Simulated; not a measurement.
# PrAg, a composed functional: a self-consistent calculation at fixed positions

Program: an electronic-structure code (development build), plane waves with its own PAW datasets. The cell is a known structure type with other elements put in, at an estimated volume. It was generated, and needn't be a real material.

## Input

Lengths are in Å, energies in eV and positions fractional. Keys for the starting density, mixing and convergence are left out.

```yaml
crystal:
  lattice:
    - [3.74237733, 0.0, 0.0]
    - [0.0, 3.74237733, 0.0]
    - [0.0, 0.0, 3.74237733]
  atoms:
    - { symbol: Pr, position: [0.5, 0.5, 0.5], spin: 2.0 }
    - { symbol: Ag, position: [0.0, 0.0, 0.0] }
kpoints:
  mp_grid: { grid: [3, 3, 3], shift: [0, 0, 0] }
magnetization:
  spin_polarized: true
scf:
  occupations: { method: fermi_dirac }
hamiltonian:
  pseudopotentials: { kind: paw }
  xc:
    exchange: pbe
    correlation: pbe
    exx: [{ coeff: 0.183, omega: 0.923 }, { coeff: 0.112 }]
basis:
  ecutwfc: 420
```

## Result

The hybrid ran on the mesh above. Its free energy and density were then corrected to a 5×5×5 mesh, by adding the change that a PBE run showed between the two meshes.

- Free energy: -14529.2492 eV per cell, -7264.6246 eV per atom (its zero depends on the PAW datasets)
- Valence electrons: 32
- Spin: collinear
- Total spin moment of the cell: about 2.6 μB

Electrons near each atom are the smooth valence density's integral over a sphere (radii in Å: Pr 1.40, Ag 1.40). The spheres may overlap, only waves up to 11 Å⁻¹ are summed, and the values aren't ionic charges. The spin moments are the program's own, from other spheres that don't overlap.

| Atom | Electrons | Spin moment, μB |
|---|---|---|
| Pr 1 | 10.38 | 2.39 |
| Ag 2 | 18.12 | 0.16 |

Long-wave Fourier components of the smooth valence density, as its integral over the cell times exp(-iG·r), in electrons:

| h k l | d, Å | Re | Im |
|---|---|---|---|
| 0 0 1 | 3.742 | 7.28 | 0.00 |
| 0 1 0 | 3.742 | 7.26 | 0.00 |
| 1 0 0 | 3.742 | 7.26 | 0.00 |
| 0 1 1 | 2.646 | 16.0 | 0.00 |
| 0 1 -1 | 2.646 | 16.0 | 0.00 |
| 1 0 1 | 2.646 | 16.0 | 0.00 |
| 1 0 -1 | 2.646 | 16.0 | 0.00 |
| 1 1 0 | 2.646 | 15.9 | 0.00 |
| 1 -1 0 | 2.646 | 16.0 | 0.00 |
| 1 1 1 | 2.161 | 6.10 | 0.00 |
| 1 1 -1 | 2.161 | 6.10 | 0.00 |
| 1 -1 1 | 2.161 | 6.09 | 0.00 |
| 1 -1 -1 | 2.161 | 6.09 | 0.00 |
| 0 0 2 | 1.871 | 9.57 | 0.00 |

This state isn't known to be the ground state. An open f shell has many self-consistent states, and a run often ends in a higher one.
